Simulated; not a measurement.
# ThAs, PBE with spin-orbit coupling: a self-consistent calculation at fixed positions

Program: an electronic-structure code (development build), plane waves with its own PAW datasets. The cell is a known structure type with other elements put in, at an estimated volume. It was generated, and needn't be a real material.

## Input

Lengths are in Å, energies in eV and positions fractional. Keys for the starting density, mixing and convergence are left out.

```yaml
crystal:
  lattice:
    - [0.0, 2.987805, 2.987805]
    - [2.987805, 0.0, 2.987805]
    - [2.987805, 2.987805, 0.0]
  atoms:
    - { symbol: Th, position: [0.0, 0.0, 0.0] }
    - { symbol: As, position: [0.5, 0.5, 0.5] }
kpoints:
  mp_grid: { grid: [5, 5, 5], shift: [0.0, 0.0, 0.0] }
magnetization:
  noncollinear: true
  spin_orbit: true
scf:
  occupations: { method: fermi_dirac }
hamiltonian:
  pseudopotentials: { kind: paw_fr }
  xc: pbe
basis:
  ecutwfc: 420
```

## Result

- Free energy: -18166.0371 eV per cell, -9083.0186 eV per atom (its zero depends on the PAW datasets)
- Energy extrapolated to zero smearing: -18166.0169 eV per cell
- Valence electrons: 27
- k-points at the start of the run: 10
- Spin: spinor wavefunctions, with every site's spin moment under 0.01 μB

Electrons near each atom are the smooth valence density's integral over a sphere (radii in Å: Th 1.40, As 1.40). The spheres may overlap, only waves up to 11 Å⁻¹ are summed, and the values aren't ionic charges.

| Atom | Electrons |
|---|---|
| Th 1 | 8.52 |
| As 2 | 14.36 |

Long-wave Fourier components of the smooth valence density, as its integral over the cell times exp(-iG·r), in electrons:

| h k l | d, Å | Re | Im |
|---|---|---|---|
| 0 0 1 | 3.450 | -6.13 | 0.00 |
| 0 1 0 | 3.450 | -6.13 | 0.00 |
| 1 0 0 | 3.450 | -6.13 | 0.00 |
| 1 1 1 | 3.450 | -6.13 | 0.00 |
| 0 1 1 | 2.988 | 13.8 | 0.00 |
| 1 0 1 | 2.988 | 13.8 | 0.00 |
| 1 1 0 | 2.988 | 13.8 | 0.00 |
| 0 1 -1 | 2.113 | 8.92 | 0.00 |
| 1 0 -1 | 2.113 | 8.92 | 0.00 |
| 1 1 2 | 2.113 | 8.92 | 0.00 |
| 1 -1 0 | 2.113 | 8.92 | 0.00 |
| 1 2 1 | 2.113 | 8.92 | 0.00 |
| 2 1 1 | 2.113 | 8.92 | 0.00 |
| 0 1 2 | 1.802 | -5.76 | 0.00 |

This state isn't known to be the ground state.
